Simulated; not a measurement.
# SnCoS4Cu2, PBE +U: a self-consistent calculation at fixed positions

Program: an electronic-structure code (development build), plane waves with its own PAW datasets. The cell is a slab in vacuum. It was generated, and needn't be a real material.

## Input

Lengths are in Å, energies in eV and positions fractional. Keys for the starting density, mixing and convergence are left out.

```yaml
crystal:
  lattice:
    - [5.51611, 0.0, 0.0]
    - [0.016951, -5.574031, 0.0]
    - [0.0, 0.0, 21.163983]
  atoms:
    - { symbol: Sn, position: [0.822917, 0.174374, 0.156068] }
    - { symbol: Co, position: [0.290579, 0.654959, 0.163638], spin: 3.0 }
    - { symbol: S, position: [0.530137, 0.973377, 0.081605] }
    - { symbol: S, position: [0.548041, 0.46321, 0.223698] }
    - { symbol: S, position: [0.085947, 0.457896, 0.09585] }
    - { symbol: S, position: [0.039767, 0.938517, 0.234105] }
    - { symbol: Cu, position: [0.329604, 0.192074, 0.029992], spin: 1.0 }
    - { symbol: Cu, position: [0.783286, 0.687123, 0.041344], spin: 1.0 }
kpoints:
  mp_grid: { grid: [3, 3, 1], shift: [0.0, 0.5, 0.0] }
magnetization:
  spin_polarized: true
scf:
  occupations: { method: fermi_dirac }
hamiltonian:
  pseudopotentials: { kind: paw }
  xc: pbe
  hubbard:
    sites:
      - { species: Co, l: d, u_eff: 5.83 }
      - { species: Cu, l: d, u_eff: 3.62 }
    projectors: all-electron-ortho-atomic
basis:
  ecutwfc: 420
```

## Result

- Free energy: -28004.7143 eV per cell, -3500.5893 eV per atom (its zero depends on the PAW datasets)
- Energy extrapolated to zero smearing: -28004.6898 eV per cell
- Valence electrons: 93
- k-points at the start of the run: 5
- Spin: collinear
- Total spin moment of the cell: about 2.9 μB

Electrons near each atom are the smooth valence density's integral over a sphere (radii in Å: Sn 1.40, Co 1.39, S 1.32, Cu 1.40). The spheres may overlap, only waves up to 11 Å⁻¹ are summed, and the values aren't ionic charges. The spin moments are the program's own, from other spheres that don't overlap.

| Atom | Electrons | Spin moment, μB |
|---|---|---|
| Sn 1 | 12.19 | 0.00 |
| Co 2 | 16.37 | 2.43 |
| S 3 | 5.60 | 0.01 |
| S 4 | 5.23 | 0.04 |
| S 5 | 5.49 | 0.01 |
| S 6 | 5.15 | 0.02 |
| Cu 7 | 18.64 | 0.00 |
| Cu 8 | 18.29 | 0.01 |

Long-wave Fourier components of the smooth valence density, as its integral over the cell times exp(-iG·r), in electrons:

| h k l | d, Å | Re | Im |
|---|---|---|---|
| 0 0 1 | 21.164 | 64.6 | -52.3 |
| 0 0 2 | 10.582 | 14.5 | -55.7 |
| 0 0 3 | 7.055 | -5.01 | -26.2 |
| 0 1 0 | 5.574 | -3.93 | 2.44 |
| 1 0 0 | 5.516 | -4.09 | -3.91 |
| 0 1 1 | 5.390 | 1.85 | 4.15 |
| 0 1 -1 | 5.390 | -5.63 | -3.90 |
| 1 0 1 | 5.338 | -8.12 | -1.86 |
| 1 0 -1 | 5.338 | -1.61 | -1.18 |
| 0 0 4 | 5.291 | 7.18 | -8.90 |
| 0 1 2 | 4.932 | 6.12 | 0.84 |
| 0 1 -2 | 4.932 | -0.59 | -8.45 |
| 1 0 2 | 4.891 | -7.78 | 3.77 |
| 1 0 -2 | 4.891 | -3.62 | 2.18 |

This state isn't known to be the ground state.
